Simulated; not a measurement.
# Mn2Ca2S2Ga2, PBE +U: a self-consistent calculation at fixed positions

Program: an electronic-structure code (development build), plane waves with its own PAW datasets. The cell is a known structure type with other elements put in, at an estimated volume. It was generated, and needn't be a real material.

## Input

Lengths are in Å, energies in eV and positions fractional. Keys for the starting density, mixing and convergence are left out.

```yaml
crystal:
  lattice:
    - [1.977665, 3.425415, 0.0]
    - [-1.977665, 3.425415, 0.0]
    - [0.0, 0.0, 11.964347]
  atoms:
    - { symbol: Mn, position: [0.0, 0.0, 0.44016], spin: 4.5 }
    - { symbol: Mn, position: [0.0, 0.0, 0.94016], spin: 4.5 }
    - { symbol: Ca, position: [0.33333, 0.33334, 0.70707] }
    - { symbol: Ca, position: [0.66667, 0.66666, 0.20707] }
    - { symbol: S, position: [0.66667, 0.66666, 0.52821] }
    - { symbol: S, position: [0.33333, 0.33334, 0.02821] }
    - { symbol: Ga, position: [0.0, 0.0, 0.2756] }
    - { symbol: Ga, position: [0.0, 0.0, 0.7756] }
kpoints:
  mp_grid: { grid: [5, 5, 2], shift: [0.0, 0.0, 0.5] }
magnetization:
  spin_polarized: true
  magnetic_field: 134.46
scf:
  occupations: { method: fermi_dirac, width: 0.0855 }
hamiltonian:
  pseudopotentials: { kind: paw }
  xc: pbe
  hubbard:
    projectors: all-electron-ortho-atomic
    sites: [{ species: Mn, l: d, u_eff: 5.75 }]
basis:
  ecutwfc: 420
```

## Result

- Free energy: -20792.2928 eV per cell, -2599.0366 eV per atom (its zero depends on the PAW datasets)
- Energy extrapolated to zero smearing: -20792.2277 eV per cell
- Valence electrons: 88
- k-points at the start of the run: 5
- Spin: collinear
- Total spin moment of the cell: about 7.8 μB

Electrons near each atom are the smooth valence density's integral over a sphere (radii in Å: Mn 1.40, Ca 1.40, S 1.32, Ga 1.40). The spheres may overlap, only waves up to 11 Å⁻¹ are summed, and the values aren't ionic charges. The spin moments are the program's own, from other spheres that don't overlap.

| Atom | Electrons | Spin moment, μB |
|---|---|---|
| Mn 1 | 14.43 | 3.71 |
| Mn 2 | 14.43 | 3.71 |
| Ca 3 | 8.81 | -0.06 |
| Ca 4 | 8.81 | -0.06 |
| S 5 | 5.36 | -0.06 |
| S 6 | 5.36 | -0.06 |
| Ga 7 | 12.79 | -0.05 |
| Ga 8 | 12.79 | -0.05 |

Long-wave Fourier components of the smooth valence density, as its integral over the cell times exp(-iG·r), in electrons:

| h k l | d, Å | Re | Im |
|---|---|---|---|
| 0 0 2 | 5.982 | -7.78 | 13.8 |
| 0 1 0 | 3.425 | 32.2 | 0.00 |
| 1 0 0 | 3.425 | 32.2 | 0.00 |
| 1 1 0 | 3.425 | 32.2 | 0.00 |
| 0 1 1 | 3.293 | 9.06 | -2.45 |
| 0 1 -1 | 3.293 | -9.06 | -2.45 |
| 1 0 1 | 3.293 | 9.06 | -2.45 |
| 1 0 -1 | 3.293 | -9.06 | -2.45 |
| 1 1 1 | 3.293 | -9.06 | 2.45 |
| 1 1 -1 | 3.293 | 9.06 | 2.45 |
| 0 0 4 | 2.991 | 25.0 | 16.1 |
| 0 1 2 | 2.973 | 0.09 | 23.5 |
| 0 1 -2 | 2.973 | 0.09 | -23.5 |
| 1 0 2 | 2.973 | 0.09 | 23.5 |

This state isn't known to be the ground state.
